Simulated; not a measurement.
# Co2F4, PBE: a self-consistent calculation at fixed positions

Program: an electronic-structure code (development build), plane waves with its own PAW datasets. The cell is a known structure type with other elements put in, at an estimated volume. It was generated, and needn't be a real material.

## Input

Lengths are in Å, energies in eV and positions fractional. Keys for the starting density, mixing and convergence are left out.

```yaml
crystal:
  lattice:
    - [4.510515, 0.0, 0.0]
    - [0.0, 4.510515, 0.0]
    - [0.0, 0.0, 3.004837]
  atoms:
    - { symbol: Co, position: [0.0, 0.0, 0.0] }
    - { symbol: Co, position: [0.5, 0.5, 0.5] }
    - { symbol: F, position: [0.3035, 0.3035, 0.0] }
    - { symbol: F, position: [0.1965, 0.8035, 0.5] }
    - { symbol: F, position: [0.6965, 0.6965, 0.0] }
    - { symbol: F, position: [0.8035, 0.1965, 0.5] }
kpoints:
  mp_grid: { grid: [4, 4, 6], shift: [0.5, 0.5, 0.0] }
magnetization:
  spin_polarized: false
scf:
  occupations: { method: gaussian, width: 0.0531 }
  lower_state_search: "off"
hamiltonian:
  pseudopotentials: { kind: paw }
  xc: pbe
basis:
  ecutwfc: 420
```

## Result

- Free energy: -13482.9779 eV per cell, -2247.1630 eV per atom (its zero depends on the PAW datasets)
- Energy extrapolated to zero smearing: -13482.9737 eV per cell
- Valence electrons: 62
- k-points at the start of the run: 12
- Spin: not polarised

Electrons near each atom are the smooth valence density's integral over a sphere (radii in Å: Co 1.39, F 0.96). The spheres may overlap, only waves up to 11 Å⁻¹ are summed, and the values aren't ionic charges.

| Atom | Electrons |
|---|---|
| Co 1 | 17.24 |
| Co 2 | 17.24 |
| F 3 | 6.74 |
| F 4 | 6.74 |
| F 5 | 6.74 |
| F 6 | 6.74 |

Long-wave Fourier components of the smooth valence density, as its integral over the cell times exp(-iG·r), in electrons:

| h k l | d, Å | Re | Im |
|---|---|---|---|
| 1 1 0 | 3.189 | 28.1 | 0.00 |
| 1 -1 0 | 3.189 | 28.1 | 0.00 |
| 0 1 1 | 2.501 | 16.3 | 0.00 |
| 0 1 -1 | 2.501 | 16.3 | 0.00 |
| 1 0 1 | 2.501 | 16.3 | 0.00 |
| 1 0 -1 | 2.501 | 16.3 | 0.00 |
| 0 2 0 | 2.255 | 7.26 | 0.00 |
| 2 0 0 | 2.255 | 7.26 | 0.00 |
| 1 1 1 | 2.187 | -15.5 | 0.00 |
| 1 1 -1 | 2.187 | -15.5 | 0.00 |
| 1 -1 1 | 2.187 | 15.5 | 0.00 |
| 1 -1 -1 | 2.187 | 15.5 | 0.00 |
| 1 2 0 | 2.017 | 9.43 | 0.00 |
| 1 -2 0 | 2.017 | -9.43 | 0.00 |

This state isn't known to be the ground state.
